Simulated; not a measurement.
# MnSb2O6, PBE +U: a self-consistent calculation at fixed positions

Program: an electronic-structure code (development build), plane waves with its own PAW datasets. The cell matches entry 4342220 of the Crystallography Open Database, at 0.986 times its volume per atom.

## Input

Lengths are in Å, energies in eV and positions fractional. Keys for the starting density, mixing and convergence are left out.

```yaml
crystal:
  lattice:
    - [5.182234, 0.0, 0.0]
    - [-2.591112, 4.487944, 0.0]
    - [0.0, 0.0, 4.641037]
  atoms:
    - { symbol: Mn, position: [0.0, 0.0, 0.0] }
    - { symbol: Sb, position: [0.33333, 0.66667, 0.5] }
    - { symbol: Sb, position: [0.66667, 0.33333, 0.5] }
    - { symbol: O, position: [0.3565, 0.0, 0.2677] }
    - { symbol: O, position: [0.0, 0.3565, 0.2677] }
    - { symbol: O, position: [0.6435, 0.6435, 0.2677] }
    - { symbol: O, position: [0.0, 0.6435, 0.7323] }
    - { symbol: O, position: [0.6435, 0.0, 0.7323] }
    - { symbol: O, position: [0.3565, 0.3565, 0.7323] }
kpoints:
  mp_grid: { grid: [4, 4, 4], shift: [0.0, 0.0, 0.5] }
magnetization:
  spin_polarized: true
scf:
  occupations: { method: gaussian, width: 0.0284 }
hamiltonian:
  pseudopotentials: { kind: paw }
  xc: pbe
  hubbard:
    projectors: all-electron-ortho-atomic
    sites: [{ species: Mn, l: d, u_eff: 6.75 }]
    double_counting: amf
basis:
  ecutwfc: 420
```

## Result

- Free energy: -20274.2587 eV per cell, -2252.6954 eV per atom (its zero depends on the PAW datasets)
- Energy extrapolated to zero smearing: -20274.2587 eV per cell
- Valence electrons: 81
- k-points at the start of the run: 32 (the crystal's symmetry wasn't imposed)
- Spin: collinear
- Total spin moment of the cell: about 1.0 μB

Electrons near each atom are the smooth valence density's integral over a sphere (radii in Å: Mn 1.40, Sb 1.40, O 0.95). The spheres may overlap, only waves up to 11 Å⁻¹ are summed, and the values aren't ionic charges. The spin moments are the program's own, from other spheres that don't overlap.

| Atom | Electrons | Spin moment, μB |
|---|---|---|
| Mn 1 | 13.89 | 0.85 |
| Sb 2 | 14.02 | 0.00 |
| Sb 3 | 14.02 | 0.00 |
| O 4 | 5.77 | 0.01 |
| O 5 | 5.77 | 0.01 |
| O 6 | 5.77 | 0.01 |
| O 7 | 5.77 | 0.01 |
| O 8 | 5.77 | 0.01 |
| O 9 | 5.77 | 0.01 |

Eigenvalues of the Hubbard occupation matrices (spin up; spin down):

- Mn 1 3d: 0.05 0.05 0.99 0.99 1.00; 0.02 0.06 0.06 0.99 0.99

Long-wave Fourier components of the smooth valence density, as its integral over the cell times exp(-iG·r), in electrons:

| h k l | d, Å | Re | Im |
|---|---|---|---|
| 0 0 1 | 4.641 | -13.9 | 0.00 |
| 1 0 0 | 4.488 | -1.46 | 0.00 |
| 0 1 0 | 4.488 | -1.46 | 0.00 |
| 1 -1 0 | 4.488 | -1.47 | 0.00 |
| 1 0 1 | 3.226 | 20.1 | 0.00 |
| 1 0 -1 | 3.226 | 20.1 | 0.00 |
| 0 1 1 | 3.226 | 20.1 | 0.00 |
| 0 1 -1 | 3.226 | 20.1 | 0.00 |
| 1 -1 1 | 3.226 | 20.1 | 0.00 |
| 1 -1 -1 | 3.226 | 20.1 | 0.00 |
| 1 1 0 | 2.591 | 12.9 | 0.00 |
| 2 -1 0 | 2.591 | 12.9 | 0.00 |
| 1 -2 0 | 2.591 | 12.9 | 0.00 |
| 0 0 2 | 2.321 | 1.66 | 0.00 |

This state isn't known to be the ground state.
